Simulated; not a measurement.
# Mo8Al8B8, r2SCAN: a self-consistent calculation at fixed positions

Program: an electronic-structure code (development build), plane waves with its own PAW datasets. The cell is a crystal's, with a point defect. It was generated, and needn't be a real material.

## Input

Lengths are in Å, energies in eV and positions fractional. Keys for the starting density, mixing and convergence are left out.

```yaml
crystal:
  lattice:
    - [6.511081, 0.118765, 0.121954]
    - [1.439606, -6.84559, -2.887308]
    - [3.137763, 0.076893, -5.814089]
  atoms:
    - { symbol: Mo, position: [0.312265, 0.836352, 0.459581] }
    - { symbol: Mo, position: [0.054951, 0.837587, 0.963151] }
    - { symbol: Mo, position: [0.834753, 0.81666, 0.462301] }
    - { symbol: Mo, position: [0.607215, 0.816257, 0.955267] }
    - { symbol: Mo, position: [0.423981, 0.183226, 0.025229] }
    - { symbol: Mo, position: [0.190041, 0.179123, 0.54501] }
    - { symbol: Mo, position: [0.943181, 0.182367, 0.039778] }
    - { symbol: Mo, position: [0.689394, 0.17338, 0.544983] }
    - { symbol: Al, position: [0.068427, 0.416042, 0.167404] }
    - { symbol: B, position: [0.560448, 0.39037, 0.192112] }
    - { symbol: Al, position: [0.303744, 0.376917, 0.691071] }
    - { symbol: Al, position: [0.814077, 0.412461, 0.653767] }
    - { symbol: Al, position: [0.18775, 0.62272, 0.320855] }
    - { symbol: Al, position: [0.695185, 0.616816, 0.329958] }
    - { symbol: Al, position: [0.449073, 0.602256, 0.804576] }
    - { symbol: Al, position: [0.95605, 0.611439, 0.793358] }
    - { symbol: B, position: [0.059285, 0.063829, 0.358917] }
    - { symbol: B, position: [0.569695, 0.084164, 0.321284] }
    - { symbol: Al, position: [0.312811, 0.072823, 0.845011] }
    - { symbol: B, position: [0.813833, 0.059834, 0.841094] }
    - { symbol: B, position: [0.176597, 0.917568, 0.164857] }
    - { symbol: B, position: [0.672165, 0.932019, 0.16276] }
    - { symbol: B, position: [0.43731, 0.912023, 0.669996] }
    - { symbol: B, position: [0.937321, 0.932902, 0.639814] }
kpoints:
  mp_grid: { grid: [3, 3, 4], shift: [0.5, 0.5, 0.5] }
magnetization:
  spin_polarized: false
scf:
  occupations: { method: fermi_dirac }
  lower_state_search: "off"
hamiltonian:
  pseudopotentials: { kind: paw }
  xc: r2scan
basis:
  ecutwfc: 500
```

## Result

- Free energy: -45314.4589 eV per cell, -1888.1025 eV per atom (its zero depends on the PAW datasets)
- Energy extrapolated to zero smearing: -45314.3866 eV per cell
- Valence electrons: 160
- k-points at the start of the run: 18
- Spin: not polarised

Electrons near each atom are the smooth valence density's integral over a sphere (radii in Å: Mo 1.40, Al 1.40, B 1.15). The spheres may overlap, only waves up to 11 Å⁻¹ are summed, and the values aren't ionic charges.

| Atom | Electrons |
|---|---|
| Mo 1 | 13.29 |
| Mo 2 | 13.37 |
| Mo 3 | 13.41 |
| Mo 4 | 13.28 |
| Mo 5 | 13.26 |
| Mo 6 | 13.23 |
| Mo 7 | 13.17 |
| Mo 8 | 13.22 |
| Al 9 | 2.54 |
| B 10 | 2.36 |
| Al 11 | 3.02 |
| Al 12 | 2.66 |
| Al 13 | 2.78 |
| Al 14 | 2.74 |
| Al 15 | 2.61 |
| Al 16 | 2.77 |
| B 17 | 3.60 |
| B 18 | 3.25 |
| Al 19 | 5.11 |
| B 20 | 3.52 |
| B 21 | 3.66 |
| B 22 | 3.56 |
| B 23 | 3.37 |
| B 24 | 3.84 |

Long-wave Fourier components of the smooth valence density, as the integral over the cell of the density times exp(-iG·r), in electrons:

| h k l | d, Å | Re | Im |
|---|---|---|---|
| 0 1 0 | 6.880 | 48.1 | -0.12 |
| 1 0 0 | 5.786 | 3.95 | 1.67 |
| 0 0 1 | 5.414 | -0.53 | 1.28 |
| 0 1 1 | 5.387 | 0.31 | -0.48 |
| 1 0 1 | 5.250 | -1.05 | 1.39 |
| 1 1 1 | 5.123 | -2.84 | -0.97 |
| 1 -1 0 | 4.495 | 6.53 | -2.96 |
| 1 1 0 | 4.365 | -1.10 | 2.34 |
| 0 1 -1 | 3.627 | -1.15 | -1.72 |
| 1 -1 1 | 3.611 | 2.80 | 3.37 |
| 0 2 1 | 3.603 | 0.24 | 0.31 |
| 1 2 1 | 3.488 | -3.39 | 1.76 |
| 0 2 0 | 3.440 | -33.1 | 2.97 |
| 1 -1 -1 | 3.323 | 6.18 | 0.79 |

This state isn't known to be the ground state.
